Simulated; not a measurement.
# Se6Sn2Cu4, a composed functional +U: a self-consistent calculation at fixed positions

Program: an electronic-structure code (development build), plane waves with its own PAW datasets. The cell matches entry 1532689 of the Crystallography Open Database, at 0.961 times its volume per atom.

## Input

Lengths are in Å, energies in eV and positions fractional. Keys for the starting density, mixing and convergence are left out.

```yaml
crystal:
  lattice:
    - [3.43710039, 5.94440271, 0.0]
    - [3.43710039, -5.94440271, 0.0]
    - [2.25252177, 0.0, -6.4720102]
  atoms:
    - { symbol: Se, position: [0.762, 0.244, 0.014] }
    - { symbol: Se, position: [0.244, 0.762, 0.514] }
    - { symbol: Sn, position: [0.454, 0.272, 0.893] }
    - { symbol: Sn, position: [0.272, 0.454, 0.393] }
    - { symbol: Se, position: [0.052, 0.896, 0.015] }
    - { symbol: Se, position: [0.896, 0.052, 0.515] }
    - { symbol: Cu, position: [0.788, 0.952, 0.884] }
    - { symbol: Cu, position: [0.952, 0.788, 0.384] }
    - { symbol: Cu, position: [0.628, 0.114, 0.384] }
    - { symbol: Cu, position: [0.114, 0.628, 0.884] }
    - { symbol: Se, position: [0.409, 0.591, 0.0] }
    - { symbol: Se, position: [0.591, 0.409, 0.5] }
kpoints:
  mp_grid: { grid: [3, 3, 3], shift: [0.5, 0.5, 0.5] }
magnetization:
  spin_polarized: false
scf:
  occupations: { method: cold, width: 0.122 }
  lower_state_search: "off"
hamiltonian:
  pseudopotentials: { kind: paw }
  xc: { exchange: { rpbe: 0.23, pbe: 0.77 }, correlation: pbesol }
  hubbard:
    projectors: all-electron-ortho-atomic
    sites: [{ species: Cu, l: d, u_eff: 5.35 }]
basis:
  ecutwfc: 420
```

## Result

- Free energy: -71460.6292 eV per cell, -5955.0524 eV per atom (its zero depends on the PAW datasets)
- Energy extrapolated to zero smearing: -71460.6292 eV per cell
- Valence electrons: 200
- k-points at the start of the run: 10
- Spin: not polarised

Electrons near each atom are the smooth valence density's integral over a sphere (radii in Å: Se 1.40, Sn 1.40, Cu 1.40). The spheres may overlap, only waves up to 11 Å⁻¹ are summed, and the values aren't ionic charges.

| Atom | Electrons |
|---|---|
| Se 1 | 15.19 |
| Se 2 | 15.19 |
| Sn 3 | 12.36 |
| Sn 4 | 12.36 |
| Se 5 | 15.21 |
| Se 6 | 15.21 |
| Cu 7 | 18.76 |
| Cu 8 | 18.76 |
| Cu 9 | 18.72 |
| Cu 10 | 18.72 |
| Se 11 | 15.18 |
| Se 12 | 15.18 |

Eigenvalues of the Hubbard occupation matrices (for one spin):

- Cu 7 3d: 0.98 0.98 0.99 0.99 0.99
- Cu 8 3d: 0.98 0.98 0.99 0.99 0.99
- Cu 9 3d: 0.98 0.98 0.99 0.99 0.99
- Cu 10 3d: 0.98 0.98 0.99 0.99 0.99

Long-wave Fourier components of the smooth valence density, as its integral over the cell times exp(-iG·r), in electrons:

| h k l | d, Å | Re | Im |
|---|---|---|---|
| 1 -1 0 | 5.944 | -7.96 | 0.00 |
| 0 1 0 | 5.698 | 11.8 | 12.6 |
| 1 0 0 | 5.698 | 11.8 | 12.6 |
| 0 1 1 | 5.062 | -9.18 | 0.61 |
| 1 0 1 | 5.062 | 9.18 | -0.61 |
| 1 -1 1 | 4.378 | -7.06 | 9.33 |
| 1 -1 -1 | 4.378 | 7.06 | 9.33 |
| 0 1 -1 | 3.771 | -0.55 | 5.97 |
| 1 0 -1 | 3.771 | 0.55 | -5.97 |
| 1 -2 0 | 3.383 | 1.16 | 0.00 |
| 2 -1 0 | 3.383 | 1.16 | 0.00 |
| 1 1 0 | 3.246 | 61.4 | 83.9 |
| 0 1 2 | 3.244 | -7.15 | 8.67 |
| 1 0 2 | 3.244 | -7.15 | 8.67 |

This state isn't known to be the ground state.
